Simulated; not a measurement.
# S4Ru4, PBE: a self-consistent calculation at fixed positions

Program: an electronic-structure code (development build), plane waves with its own PAW datasets. The cell is a known structure type with other elements put in, then strained and with its atoms displaced. It was generated, and needn't be a real material.

## Input

Lengths are in Å, energies in eV and positions fractional. Keys for the starting density, mixing and convergence are left out.

```yaml
crystal:
  lattice:
    - [5.260107, -0.21378, 0.034404]
    - [-0.21378, 5.037875, -0.042142]
    - [0.034404, -0.042142, 5.170065]
  atoms:
    - { symbol: S, position: [0.128873, 0.157945, 0.103622] }
    - { symbol: S, position: [0.359424, 0.867126, 0.640591] }
    - { symbol: S, position: [0.644744, 0.361767, 0.858687] }
    - { symbol: S, position: [0.854783, 0.676115, 0.369282] }
    - { symbol: Ru, position: [0.867082, 0.823814, 0.838133], spin: 2, spin_axis: [-0.4869, 0.64023, -0.59417] }
    - { symbol: Ru, position: [0.652354, 0.145928, 0.347087], spin: 2, spin_axis: [-0.61728, -0.04634, -0.78538] }
    - { symbol: Ru, position: [0.393475, 0.645159, 0.166467], spin: 2, spin_axis: [0.83782, -0.34852, 0.42022] }
    - { symbol: Ru, position: [0.161673, 0.376199, 0.656308], spin: 2, spin_axis: [0.62178, 0.71257, -0.32502] }
kpoints:
  mp_grid: { grid: [4, 4, 4], shift: [0.5, 0.0, 0.0] }
magnetization:
  noncollinear: true
  spin_orbit: false
scf:
  occupations: { method: fermi_dirac }
hamiltonian:
  pseudopotentials: { kind: paw }
  xc: pbe
basis:
  ecutwfc: 420
```

## Result

- Free energy: -27118.6111 eV per cell, -3389.8264 eV per atom (its zero depends on the PAW datasets)
- Energy extrapolated to zero smearing: -27118.4334 eV per cell
- Valence electrons: 88
- k-points at the start of the run: 64
- Spin: spinor wavefunctions, with every site's spin moment under 0.01 μB

Electrons near each atom are the smooth valence density's integral over a sphere (radii in Å: S 1.32, Ru 1.40). The spheres may overlap, only waves up to 11 Å⁻¹ are summed, and the values aren't ionic charges.

| Atom | Electrons |
|---|---|
| S 1 | 5.18 |
| S 2 | 5.20 |
| S 3 | 5.19 |
| S 4 | 5.19 |
| Ru 5 | 14.86 |
| Ru 6 | 14.76 |
| Ru 7 | 14.77 |
| Ru 8 | 14.75 |

Long-wave Fourier components of the smooth valence density, as its integral over the cell times exp(-iG·r), in electrons:

| h k l | d, Å | Re | Im |
|---|---|---|---|
| 1 0 0 | 5.246 | -1.93 | 1.55 |
| 0 0 1 | 5.169 | -0.84 | 0.89 |
| 0 1 0 | 5.025 | -3.00 | 2.64 |
| 1 -1 0 | 3.789 | 2.76 | 13.9 |
| 1 0 1 | 3.705 | 3.27 | 18.7 |
| 1 0 -1 | 3.660 | -2.29 | -17.6 |
| 0 1 -1 | 3.632 | 0.48 | 13.6 |
| 0 1 1 | 3.575 | -1.65 | 9.60 |
| 1 1 0 | 3.487 | -0.95 | 14.6 |
| 1 -1 1 | 3.086 | 15.7 | 11.5 |
| 1 -1 -1 | 3.026 | 8.02 | -14.5 |
| 1 1 -1 | 2.895 | 11.6 | 12.7 |
| 1 1 1 | 2.887 | 5.43 | -19.9 |
| 2 0 0 | 2.623 | -6.80 | 1.07 |

This state isn't known to be the ground state.
